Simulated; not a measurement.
# NiO2H2, a composed functional: a self-consistent calculation at fixed positions

Program: an electronic-structure code (development build), plane waves with its own PAW datasets. The cell matches entry 1548811 of the Crystallography Open Database, at 1.040 times its volume per atom.

## Input

Lengths are in Å, energies in eV and positions fractional. Keys for the starting density, mixing and convergence are left out.

```yaml
crystal:
  lattice:
    - [3.16788305, 0.0, 0.0]
    - [-1.58394152, 2.74346899, 0.0]
    - [0.0, 0.0, 4.66651827]
  atoms:
    - { symbol: Ni, position: [0.0, 0.0, 0.0], spin: 2.0 }
    - { symbol: O, position: [0.3333, 0.6667, 0.2153] }
    - { symbol: O, position: [0.6667, 0.3333, 0.7847] }
    - { symbol: H, position: [0.3333, 0.6667, 0.4537] }
    - { symbol: H, position: [0.6667, 0.3333, 0.5463] }
kpoints:
  mp_grid: { grid: [3, 3, 2], shift: [0, 0, 0] }
magnetization:
  spin_polarized: true
scf:
  occupations: { method: fermi_dirac }
hamiltonian:
  pseudopotentials: { kind: paw }
  xc:
    exchange: pbe
    correlation: pbe
    exx: [{ coeff: 0.312, omega: 0.742 }, { coeff: 0.123 }]
basis:
  ecutwfc: 420
```

## Result

The hybrid ran on the mesh above. Its free energy and density were then corrected to a 7×7×4 mesh, by adding the change that a PBE run showed between the two meshes.

- Free energy: -7003.8640 eV per cell, -1400.7728 eV per atom (its zero depends on the PAW datasets)
- Valence electrons: 32
- k-points at the start of the run: 8
- Spin: collinear
- Total spin moment of the cell: about 2.0 μB

Electrons near each atom are the smooth valence density's integral over a sphere (radii in Å: Ni 1.38, O 0.95, H 0.66). The spheres may overlap, only waves up to 11 Å⁻¹ are summed, and the values aren't ionic charges. The spin moments are the program's own, from other spheres that don't overlap.

| Atom | Electrons | Spin moment, μB |
|---|---|---|
| Ni 1 | 17.49 | 1.74 |
| O 2 | 5.77 | 0.07 |
| O 3 | 5.77 | 0.07 |
| H 4 | 0.75 | 0.00 |
| H 5 | 0.75 | 0.00 |

Long-wave Fourier components of the smooth valence density, as its integral over the cell times exp(-iG·r), in electrons:

| h k l | d, Å | Re | Im |
|---|---|---|---|
| 0 0 1 | 4.667 | 16.6 | 0.00 |
| 0 1 0 | 2.744 | 8.22 | 0.00 |
| 1 0 0 | 2.744 | 8.22 | 0.00 |
| 1 -1 0 | 2.744 | 8.22 | 0.00 |
| 0 1 1 | 2.365 | 17.9 | 0.00 |
| 0 1 -1 | 2.365 | 4.96 | 0.00 |
| 1 0 1 | 2.365 | 4.96 | 0.00 |
| 1 0 -1 | 2.365 | 17.9 | 0.00 |
| 1 -1 1 | 2.365 | 17.9 | 0.00 |
| 1 -1 -1 | 2.365 | 4.96 | 0.00 |
| 0 0 2 | 2.333 | 5.59 | 0.00 |
| 0 1 2 | 1.777 | 13.1 | 0.00 |
| 0 1 -2 | 1.777 | 10.0 | 0.00 |
| 1 0 2 | 1.777 | 10.0 | 0.00 |

This state isn't known to be the ground state.
